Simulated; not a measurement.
# Ni4CeCd, PBE: a self-consistent calculation at fixed positions

Program: an electronic-structure code (development build), plane waves with its own PAW datasets. The cell is strained, with displaced atoms. It was generated, and needn't be a real material.

## Input

Lengths are in Å, energies in eV and positions fractional. Keys for the starting density, mixing and convergence are left out.

```yaml
crystal:
  lattice:
    - [0.004636, 3.470451, 3.353847]
    - [3.390568, -0.006012, 3.364495]
    - [3.453728, 3.54426, -0.069173]
  atoms:
    - { symbol: Ni, position: [0.637745, 0.632843, 0.609293] }
    - { symbol: Ni, position: [0.135285, 0.649675, 0.594128] }
    - { symbol: Ni, position: [0.666043, 0.636469, 0.141987] }
    - { symbol: Ni, position: [0.646727, 0.08141, 0.61675] }
    - { symbol: Ce, position: [0.251116, 0.27249, 0.26077] }
    - { symbol: Cd, position: [0.981335, 0.973065, 0.985479] }
kpoints:
  mp_grid: { grid: [5, 5, 5], shift: [0.5, 0.0, 0.0] }
magnetization:
  spin_polarized: false
scf:
  occupations: { method: fermi_dirac }
  lower_state_search: "off"
hamiltonian:
  pseudopotentials: { kind: paw }
  xc: pbe
basis:
  ecutwfc: 420
```

## Result

- Free energy: -38189.4546 eV per cell, -6364.9091 eV per atom (its zero depends on the PAW datasets)
- Energy extrapolated to zero smearing: -38189.3894 eV per cell
- Valence electrons: 104
- k-points at the start of the run: 63
- Spin: not polarised

Electrons near each atom are the smooth valence density's integral over a sphere (radii in Å: Ni 1.38, Ce 1.40, Cd 1.40). The spheres may overlap, only waves up to 11 Å⁻¹ are summed, and the values aren't ionic charges.

| Atom | Electrons |
|---|---|
| Ni 1 | 18.17 |
| Ni 2 | 18.08 |
| Ni 3 | 18.14 |
| Ni 4 | 18.08 |
| Ce 5 | 9.66 |
| Cd 6 | 19.14 |

Long-wave Fourier components of the smooth valence density, as its integral over the cell times exp(-iG·r), in electrons:

| h k l | d, Å | Re | Im |
|---|---|---|---|
| 0 0 1 | 4.052 | -11.1 | 11.1 |
| 0 1 0 | 3.954 | -1.37 | 23.6 |
| 1 1 1 | 3.944 | -6.79 | -5.48 |
| 1 0 0 | 3.939 | -1.16 | 20.5 |
| 1 0 1 | 3.509 | 11.0 | 2.46 |
| 0 1 1 | 3.419 | 7.83 | 3.97 |
| 1 1 0 | 3.393 | 3.05 | 5.35 |
| 1 1 2 | 2.473 | 14.4 | 14.8 |
| 0 1 -1 | 2.467 | 13.9 | -8.41 |
| 1 0 -1 | 2.429 | 14.3 | 0.97 |
| 1 -1 0 | 2.426 | 15.0 | 0.92 |
| 2 1 1 | 2.412 | 9.95 | 0.08 |
| 1 2 1 | 2.388 | 11.7 | -7.52 |
| 1 0 2 | 2.133 | 30.2 | 14.5 |

This state isn't known to be the ground state.
